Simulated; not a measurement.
# O2, HSE06: a self-consistent calculation at fixed positions

Program: an electronic-structure code (development build), plane waves with its own PAW datasets. The cell is a crystal's, with a point defect. It was generated, and needn't be a real material.

## Input

Lengths are in Å, energies in eV and positions fractional. Keys for the starting density, mixing and convergence are left out.

```yaml
crystal:
  lattice:
    - [9.4e-05, 2.706117, 2.709769]
    - [2.706596, 0.005137, 2.704726]
    - [2.709561, 2.704039, 0.002172]
  atoms:
    - { symbol: O, position: [0.258594, 0.228912, 0.194577] }
    - { symbol: O, position: [0.676415, 0.841201, 0.746124] }
kpoints:
  mp_grid: { grid: [4, 4, 4], shift: [0, 0, 0] }
magnetization:
  spin_polarized: false
scf:
  occupations: { method: fermi_dirac, width: 0.0114 }
hamiltonian:
  pseudopotentials: { kind: paw }
  xc: hse06
basis:
  ecutwfc: 420
```

## Result

The hybrid ran on the mesh above. Its free energy and density were then corrected to a 6×6×6 mesh, by adding the change that a PBE run showed between the two meshes.

- Free energy: -1120.0227 eV per cell, -560.0113 eV per atom (its zero depends on the PAW datasets)
- Valence electrons: 12
- k-points at the start of the run: 36
- Spin: not polarised

Electrons near each atom are the smooth valence density's integral over a sphere (radii in Å: O 0.95). The spheres may overlap, only waves up to 11 Å⁻¹ are summed, and the values aren't ionic charges.

| Atom | Electrons |
|---|---|
| O 1 | 4.96 |
| O 2 | 4.96 |

Long-wave Fourier components of the smooth valence density, as its integral over the cell times exp(-iG·r), in electrons:

| h k l | d, Å | Re | Im |
|---|---|---|---|
| 1 1 1 | 3.127 | -2.16 | -0.37 |
| 1 0 0 | 3.127 | -2.16 | -0.45 |
| 0 0 1 | 3.124 | 1.38 | 0.26 |
| 0 1 0 | 3.119 | 2.88 | -0.65 |
| 0 1 1 | 2.708 | -6.81 | 0.23 |
| 1 1 0 | 2.706 | -7.49 | 0.12 |
| 1 0 1 | 2.703 | -6.99 | -2.88 |
| 1 0 -1 | 1.915 | 4.85 | 0.09 |
| 2 1 1 | 1.915 | 4.75 | 1.87 |
| 1 1 2 | 1.914 | 4.59 | 1.71 |
| 1 2 1 | 1.913 | 4.26 | -0.21 |
| 1 -1 0 | 1.912 | 3.92 | 1.77 |
| 0 1 -1 | 1.910 | 4.58 | -1.97 |
| 2 1 0 | 1.633 | 0.64 | 0.12 |

A later search on this cell and these settings reached a state 252 meV per atom lower, so the state above isn't the ground state.
